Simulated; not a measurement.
# La2B4C4, a composed functional: a self-consistent calculation at fixed positions

Program: an electronic-structure code (development build), plane waves with its own PAW datasets. The cell is disordered. It was generated, and needn't be a real material.

## Input

Lengths are in Å, energies in eV and positions fractional. Keys for the starting density, mixing and convergence are left out.

```yaml
crystal:
  lattice:
    - [6.076918, -0.736019, 0.123209]
    - [0.225236, 4.645501, -1.115862]
    - [0.03469, -0.326755, 4.254466]
  atoms:
    - { symbol: La, position: [0.993691, 0.870391, 0.216034] }
    - { symbol: La, position: [0.482825, 0.817239, 0.47345] }
    - { symbol: B, position: [0.777941, 0.288939, 0.94924] }
    - { symbol: B, position: [0.406528, 0.358096, 0.804263] }
    - { symbol: B, position: [0.366611, 0.094926, 0.071128] }
    - { symbol: B, position: [0.655367, 0.608263, 0.886389] }
    - { symbol: C, position: [0.209494, 0.413887, 0.14049] }
    - { symbol: C, position: [0.050665, 0.17493, 0.82005] }
    - { symbol: C, position: [0.596168, 0.286457, 0.314267] }
    - { symbol: C, position: [0.928108, 0.384309, 0.608727] }
kpoints:
  mp_grid: { grid: [3, 4, 5], shift: [0.5, 0.5, 0.5] }
magnetization:
  spin_polarized: false
scf:
  occupations: { method: fermi_dirac }
  lower_state_search: "off"
hamiltonian:
  pseudopotentials: { kind: paw }
  xc: { exchange: { b88: 0.45, pbe: 0.55 }, correlation: pbesol }
basis:
  ecutwfc: 420
```

## Result

- Free energy: -14166.8418 eV per cell, -1416.6842 eV per atom (its zero depends on the PAW datasets)
- Energy extrapolated to zero smearing: -14166.7755 eV per cell
- Valence electrons: 50
- k-points at the start of the run: 30
- Spin: not polarised

Electrons near each atom are the smooth valence density's integral over a sphere (radii in Å: La 1.40, B 1.15, C 1.06). The spheres may overlap, only waves up to 11 Å⁻¹ are summed, and the values aren't ionic charges.

| Atom | Electrons |
|---|---|
| La 1 | 8.45 |
| La 2 | 8.55 |
| B 3 | 2.90 |
| B 4 | 2.81 |
| B 5 | 3.00 |
| B 6 | 2.86 |
| C 7 | 3.78 |
| C 8 | 3.80 |
| C 9 | 3.57 |
| C 10 | 3.53 |

Long-wave Fourier components of the smooth valence density, as its integral over the cell times exp(-iG·r), in electrons:

| h k l | d, Å | Re | Im |
|---|---|---|---|
| 1 0 0 | 6.105 | -0.21 | -0.33 |
| 0 1 0 | 4.543 | 1.49 | -1.78 |
| 0 0 1 | 4.061 | 0.71 | -4.73 |
| 1 -1 0 | 3.766 | 1.64 | 0.76 |
| 0 1 -1 | 3.626 | -5.88 | -1.07 |
| 1 1 0 | 3.534 | 1.16 | -3.67 |
| 1 0 1 | 3.405 | 2.85 | -1.82 |
| 1 0 -1 | 3.358 | 5.90 | -1.59 |
| 1 -1 1 | 3.213 | 1.91 | -4.17 |
| 2 0 0 | 3.052 | 9.05 | 0.10 |
| 1 1 -1 | 3.030 | -7.33 | 6.17 |
| 0 1 1 | 2.652 | 2.56 | -5.26 |
| 2 -1 0 | 2.615 | 5.50 | -2.35 |
| 2 1 0 | 2.459 | 3.43 | 3.83 |

This state isn't known to be the ground state.
